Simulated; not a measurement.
# Mg2P2Li2, PBE: a self-consistent calculation at fixed positions

Program: an electronic-structure code (development build), plane waves with its own PAW datasets. The cell is a known structure type with other elements put in, then strained and with its atoms displaced. It was generated, and needn't be a real material.

## Input

Lengths are in Å, energies in eV and positions fractional. Keys for the starting density, mixing and convergence are left out.

```yaml
crystal:
  lattice:
    - [4.267519, 0.023862, -0.095299]
    - [0.023862, 4.268813, -0.049598]
    - [-0.137357, -0.071487, 5.998871]
  atoms:
    - { symbol: Mg, position: [0.993792, 0.002793, 0.010477] }
    - { symbol: Mg, position: [0.489327, 0.49859, 0.00228] }
    - { symbol: P, position: [0.007244, 0.492456, 0.759743] }
    - { symbol: P, position: [0.496558, 0.003115, 0.236587] }
    - { symbol: Li, position: [0.010713, 0.003371, 0.505912] }
    - { symbol: Li, position: [0.513047, 0.49966, 0.501823] }
kpoints:
  mp_grid: { grid: [4, 4, 3], shift: [0.0, 0.5, 0.0] }
magnetization:
  spin_polarized: false
scf:
  occupations: { method: fermi_dirac }
  lower_state_search: "off"
hamiltonian:
  pseudopotentials: { kind: paw }
  xc: pbe
basis:
  ecutwfc: 420
```

## Result

- Free energy: -5772.7840 eV per cell, -962.1307 eV per atom (its zero depends on the PAW datasets)
- Energy extrapolated to zero smearing: -5772.7840 eV per cell
- Valence electrons: 36
- k-points at the start of the run: 24
- Spin: not polarised

Electrons near each atom are the smooth valence density's integral over a sphere (radii in Å: Mg 1.40, P 1.39, Li 1.40). The spheres may overlap, only waves up to 11 Å⁻¹ are summed, and the values aren't ionic charges.

| Atom | Electrons |
|---|---|
| Mg 1 | 9.13 |
| Mg 2 | 9.14 |
| P 3 | 4.61 |
| P 4 | 4.64 |
| Li 5 | 2.70 |
| Li 6 | 2.70 |

Long-wave Fourier components of the smooth valence density, as the integral over the cell of the density times exp(-iG·r), in electrons:

| h k l | d, Å | Re | Im |
|---|---|---|---|
| 0 0 1 | 5.993 | 13.3 | -0.56 |
| 0 1 0 | 4.268 | 0.00 | -0.49 |
| 1 0 0 | 4.264 | 0.01 | -0.42 |
| 1 0 -1 | 3.551 | -0.15 | -5.09 |
| 0 1 -1 | 3.515 | -0.02 | 5.23 |
| 0 1 1 | 3.439 | 0.11 | -5.34 |
| 1 0 1 | 3.403 | 0.01 | 4.15 |
| 1 1 0 | 3.032 | 14.1 | 0.37 |
| 1 -1 0 | 3.001 | 14.1 | 0.67 |
| 0 0 2 | 2.997 | 14.2 | -1.41 |
| 1 1 -1 | 2.760 | 9.83 | 1.42 |
| 1 -1 -1 | 2.700 | 9.91 | 1.46 |
| 1 -1 1 | 2.667 | 9.55 | 0.56 |
| 1 1 1 | 2.654 | 9.71 | 0.50 |

This state isn't known to be the ground state.
